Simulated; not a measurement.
# HfSi2, a composed functional: a self-consistent calculation at fixed positions

Program: an electronic-structure code (development build), plane waves with its own PAW datasets. The cell is a known structure type with other elements put in, then strained and with its atoms displaced. It was generated, and needn't be a real material.

## Input

Lengths are in Å, energies in eV and positions fractional. Keys for the starting density, mixing and convergence are left out.

```yaml
crystal:
  lattice:
    - [1.725857, 3.02049, 0.0455]
    - [-1.754961, 3.037293, 0.0126]
    - [0.040778, 0.041576, 4.294202]
  atoms:
    - { symbol: Hf, position: [0.010226, 0.002703, 0.995255] }
    - { symbol: Si, position: [0.321138, 0.333877, 0.49128] }
    - { symbol: Si, position: [0.660666, 0.695276, 0.490738] }
kpoints:
  mp_grid: { grid: [6, 6, 4], shift: [0.0, 0.0, 0.0] }
magnetization:
  spin_polarized: false
scf:
  occupations: { method: fermi_dirac }
  lower_state_search: "off"
hamiltonian:
  pseudopotentials: { kind: paw }
  xc: { exchange: r2scan, correlation: pbesol }
basis:
  ecutwfc: 500
```

## Result

- Free energy: -17025.2664 eV per cell, -5675.0888 eV per atom (its zero depends on the PAW datasets)
- Energy extrapolated to zero smearing: -17025.2365 eV per cell
- Valence electrons: 34
- k-points at the start of the run: 76
- Spin: not polarised

Electrons near each atom are the smooth valence density's integral over a sphere (radii in Å: Hf 1.40, Si 1.40). The spheres may overlap, only waves up to 11 Å⁻¹ are summed, and the values aren't ionic charges.

| Atom | Electrons |
|---|---|
| Hf 1 | 23.96 |
| Si 2 | 4.65 |
| Si 3 | 4.65 |

Long-wave Fourier components of the smooth valence density, as its integral over the cell times exp(-iG·r), in electrons:

| h k l | d, Å | Re | Im |
|---|---|---|---|
| 0 0 1 | 4.293 | 16.5 | 0.36 |
| 0 1 0 | 3.030 | 16.5 | -0.19 |
| 1 1 0 | 3.028 | 16.0 | -1.38 |
| 1 0 0 | 3.005 | 16.2 | -1.21 |
| 1 1 1 | 2.498 | 15.9 | -0.77 |
| 1 0 1 | 2.492 | 15.7 | -0.46 |
| 0 1 -1 | 2.484 | 15.5 | -0.77 |
| 0 1 1 | 2.468 | 15.4 | 0.17 |
| 1 1 -1 | 2.452 | 15.5 | -1.70 |
| 1 0 -1 | 2.432 | 15.2 | -1.38 |
| 0 0 2 | 2.147 | 13.5 | 0.83 |
| 1 0 2 | 1.769 | 10.4 | 0.00 |
| 1 1 2 | 1.768 | 10.4 | -0.20 |
| 0 1 -2 | 1.757 | 10.3 | -0.82 |

This state isn't known to be the ground state.
